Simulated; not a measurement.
# N2H12B2, r2SCAN: a self-consistent calculation at fixed positions

Program: an electronic-structure code (development build), plane waves with its own PAW datasets. The cell is a slab in vacuum. It was generated, and needn't be a real material.

## Input

Lengths are in Å, energies in eV and positions fractional. Keys for the starting density, mixing and convergence are left out.

```yaml
crystal:
  lattice:
    - [5.278368, 0.0, 0.0]
    - [0.162989, 4.83668, 0.0]
    - [0.0, 0.0, 20.32951682]
  atoms:
    - { symbol: "N", position: [0.000246, 0.259573, 0.53568882] }
    - { symbol: "N", position: [0.505157, 0.768044, 0.41811127] }
    - { symbol: H, position: [0.010708, 0.477657, 0.54324589] }
    - { symbol: H, position: [0.503434, 0.550657, 0.42461714] }
    - { symbol: H, position: [0.144802, 0.171896, 0.55631776] }
    - { symbol: H, position: [0.359311, 0.860976, 0.43817078] }
    - { symbol: H, position: [0.862485, 0.173854, 0.55611905] }
    - { symbol: H, position: [0.639763, 0.863352, 0.43789942] }
    - { symbol: B, position: [0.003229, 0.2014, 0.46342698] }
    - { symbol: B, position: [0.508372, 0.844147, 0.58188874] }
    - { symbol: H, position: [0.002152, 0.968106, 0.44711219] }
    - { symbol: H, position: [0.506176, 0.070937, 0.56590041] }
    - { symbol: H, position: [0.192291, 0.271185, 0.4397555] }
    - { symbol: H, position: [0.322723, 0.763248, 0.55821893] }
    - { symbol: H, position: [0.816706, 0.275604, 0.4381449] }
    - { symbol: H, position: [0.692865, 0.755081, 0.55655489] }
kpoints:
  mp_grid: { grid: [4, 4, 1], shift: [0.0, 0.0, 0.0] }
magnetization:
  spin_polarized: false
scf:
  occupations: { method: fermi_dirac }
  lower_state_search: "off"
hamiltonian:
  pseudopotentials: { kind: paw }
  xc: r2scan
efield:
  axis: 3
  dipole_correction: true
basis:
  ecutwfc: 500
```

## Result

- Free energy: -1273.3467 eV per cell, -79.5842 eV per atom (its zero depends on the PAW datasets)
- Energy extrapolated to zero smearing: -1273.3410 eV per cell
- Valence electrons: 28
- k-points at the start of the run: 10
- Spin: not polarised

Electrons near each atom are the smooth valence density's integral over a sphere (radii in Å: N 1.02, H 0.66, B 1.15). The spheres may overlap, only waves up to 11 Å⁻¹ are summed, and the values aren't ionic charges.

| Atom | Electrons |
|---|---|
| N 1 | 5.76 |
| N 2 | 5.48 |
| H 3 | 0.86 |
| H 4 | 0.87 |
| H 5 | 1.09 |
| H 6 | 1.06 |
| H 7 | 1.11 |
| H 8 | 1.10 |
| B 9 | 4.09 |
| B 10 | 3.26 |
| H 11 | 0.82 |
| H 12 | 0.84 |
| H 13 | 0.83 |
| H 14 | 0.80 |
| H 15 | 0.83 |
| H 16 | 0.80 |

Long-wave Fourier components of the smooth valence density, as its integral over the cell times exp(-iG·r), in electrons:

| h k l | d, Å | Re | Im |
|---|---|---|---|
| 0 0 1 | 20.329 | -25.6 | -0.95 |
| 0 0 2 | 10.165 | 19.2 | 1.49 |
| 0 0 3 | 6.777 | -10.5 | -1.33 |
| 1 0 0 | 5.275 | 0.00 | 0.18 |
| 1 0 1 | 5.106 | -0.76 | 1.52 |
| 1 0 -1 | 5.106 | -0.79 | -1.82 |
| 0 0 4 | 5.082 | 1.81 | 0.47 |
| 0 1 0 | 4.837 | 3.83 | -0.55 |
| 0 1 1 | 4.705 | -1.68 | 1.40 |
| 0 1 -1 | 4.705 | -5.24 | 0.92 |
| 1 0 2 | 4.682 | 2.76 | -2.87 |
| 1 0 -2 | 4.682 | 2.80 | 2.99 |
| 0 1 2 | 4.367 | -0.67 | -3.05 |
| 0 1 -2 | 4.367 | 5.54 | -2.37 |

This state isn't known to be the ground state.
